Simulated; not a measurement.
# V2O6Y2, PBE: a self-consistent calculation at fixed positions

Program: an electronic-structure code (development build), plane waves with its own PAW datasets. The cell is a known structure type with other elements put in, at an estimated volume. It was generated, and needn't be a real material.

## Input

Lengths are in Å, energies in eV and positions fractional. Keys for the starting density, mixing and convergence are left out.

```yaml
crystal:
  lattice:
    - [4.02504152, 0.0, 0.0]
    - [0.0, 4.02504152, 0.0]
    - [0.0, 0.0, 8.05008303]
  atoms:
    - { symbol: V, position: [0.0, 0.0, 0.0], spin: 2.0 }
    - { symbol: V, position: [0.0, 0.0, 0.5], spin: -2.0 }
    - { symbol: O, position: [0.5, 0.0, 0.0] }
    - { symbol: O, position: [0.5, 0.0, 0.5] }
    - { symbol: O, position: [0.0, 0.5, 0.0] }
    - { symbol: O, position: [0.0, 0.5, 0.5] }
    - { symbol: O, position: [0.0, 0.0, 0.25] }
    - { symbol: O, position: [0.0, 0.0, 0.75] }
    - { symbol: "Y", position: [0.5, 0.5, 0.25] }
    - { symbol: "Y", position: [0.5, 0.5, 0.75] }
kpoints:
  mp_grid: { grid: [5, 5, 3], shift: [0.0, 0.0, 0.5] }
magnetization:
  spin_polarized: true
scf:
  occupations: { method: fermi_dirac, width: 0.0251 }
hamiltonian:
  pseudopotentials: { kind: paw }
  xc: pbe
basis:
  ecutwfc: 420
```

## Result

- Free energy: -16937.3407 eV per cell, -1693.7341 eV per atom (its zero depends on the PAW datasets)
- Energy extrapolated to zero smearing: -16937.3292 eV per cell
- Valence electrons: 84
- k-points at the start of the run: 12
- Spin: collinear
- Total spin moment of the cell: about 0.0 μB

Electrons near each atom are the smooth valence density's integral over a sphere (radii in Å: V 1.40, O 0.95, Y 1.40). The spheres may overlap, only waves up to 11 Å⁻¹ are summed, and the values aren't ionic charges. The spin moments are the program's own, from other spheres that don't overlap.

| Atom | Electrons | Spin moment, μB |
|---|---|---|
| V 1 | 12.84 | 1.33 |
| V 2 | 12.84 | -1.33 |
| O 3 | 5.65 | -0.01 |
| O 4 | 5.65 | 0.01 |
| O 5 | 5.65 | -0.01 |
| O 6 | 5.65 | 0.01 |
| O 7 | 5.65 | 0.00 |
| O 8 | 5.65 | 0.00 |
| Y 9 | 8.50 | 0.00 |
| Y 10 | 8.50 | 0.00 |

Long-wave Fourier components of the smooth valence density, as the integral over the cell of the density times exp(-iG·r), in electrons:

| h k l | d, Å | Re | Im |
|---|---|---|---|
| 0 1 0 | 4.025 | 16.5 | 0.00 |
| 1 0 0 | 4.025 | 16.5 | 0.00 |
| 0 0 2 | 4.025 | 16.5 | 0.00 |
| 1 1 0 | 2.846 | 16.9 | 0.00 |
| 1 -1 0 | 2.846 | 16.9 | 0.00 |
| 0 1 2 | 2.846 | 16.9 | 0.00 |
| 0 1 -2 | 2.846 | 16.9 | 0.00 |
| 1 0 2 | 2.846 | 16.9 | 0.00 |
| 1 0 -2 | 2.846 | 16.9 | 0.00 |
| 1 1 2 | 2.324 | -15.8 | 0.00 |
| 1 1 -2 | 2.324 | -15.8 | 0.00 |
| 1 -1 2 | 2.324 | -15.8 | 0.00 |
| 1 -1 -2 | 2.324 | -15.8 | 0.00 |
| 0 2 0 | 2.013 | 35.4 | 0.00 |

This state isn't known to be the ground state.
